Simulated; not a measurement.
# Mn2Se2, r2SCAN +U: a self-consistent calculation at fixed positions

Program: an electronic-structure code (development build), plane waves with its own PAW datasets. The cell matches entry 9008872 of the Crystallography Open Database, at 0.974 times its volume per atom.

## Input

Lengths are in Å, energies in eV and positions fractional. Keys for the starting density, mixing and convergence are left out.

```yaml
crystal:
  lattice:
    - [4.0838034, 0.0, 0.0]
    - [-2.0419017, 3.53667286, 0.0]
    - [0.0, 0.0, 6.66096088]
  atoms:
    - { symbol: Mn, position: [0.33333, 0.66667, 0.0] }
    - { symbol: Mn, position: [0.66666, 0.33333, 0.5] }
    - { symbol: Se, position: [0.33333, 0.66667, 0.385] }
    - { symbol: Se, position: [0.66666, 0.33333, 0.885] }
kpoints:
  mp_grid: { grid: [5, 5, 3], shift: [0.0, 0.0, 0.0] }
magnetization:
  spin_polarized: false
scf:
  occupations: { method: cold, width: 0.0116 }
  lower_state_search: "off"
hamiltonian:
  pseudopotentials: { kind: paw }
  xc: r2scan
  hubbard: { projectors: atomic, sites: [{ species: Mn, l: d, u_eff: 6.33 }] }
basis:
  ecutwfc: 500
```

## Result

- Free energy: -18752.5973 eV per cell, -4688.1493 eV per atom (its zero depends on the PAW datasets)
- Energy extrapolated to zero smearing: -18752.5974 eV per cell
- Valence electrons: 62
- k-points at the start of the run: 10
- Spin: not polarised

Electrons near each atom are the smooth valence density's integral over a sphere (radii in Å: Mn 1.40, Se 1.40). The spheres may overlap, only waves up to 11 Å⁻¹ are summed, and the values aren't ionic charges.

| Atom | Electrons |
|---|---|
| Mn 1 | 14.17 |
| Mn 2 | 14.17 |
| Se 3 | 15.18 |
| Se 4 | 15.18 |

Eigenvalues of the Hubbard occupation matrices (for one spin):

- Mn 1 3d: 0.11 0.45 0.45 0.99 0.99
- Mn 2 3d: 0.11 0.45 0.45 0.99 0.99

Long-wave Fourier components of the smooth valence density, as its integral over the cell times exp(-iG·r), in electrons:

| h k l | d, Å | Re | Im |
|---|---|---|---|
| 1 0 0 | 3.537 | -23.3 | 0.00 |
| 1 -1 0 | 3.537 | -23.3 | 0.00 |
| 0 1 0 | 3.537 | -23.3 | 0.00 |
| 0 0 2 | 3.330 | 24.9 | 23.0 |
| 0 1 1 | 3.124 | 12.9 | 3.79 |
| 0 1 -1 | 3.124 | -12.9 | 3.79 |
| 1 0 1 | 3.124 | -12.9 | -3.79 |
| 1 0 -1 | 3.124 | 12.9 | -3.79 |
| 1 -1 1 | 3.124 | 12.9 | 3.79 |
| 1 -1 -1 | 3.124 | -12.9 | 3.79 |
| 0 1 2 | 2.425 | -10.2 | -9.16 |
| 0 1 -2 | 2.425 | -10.2 | 9.16 |
| 1 0 2 | 2.425 | -10.2 | -9.16 |
| 1 0 -2 | 2.425 | -10.2 | 9.16 |

A later search on this cell and these settings reached a state 467 meV per atom lower, so the state above isn't the ground state.
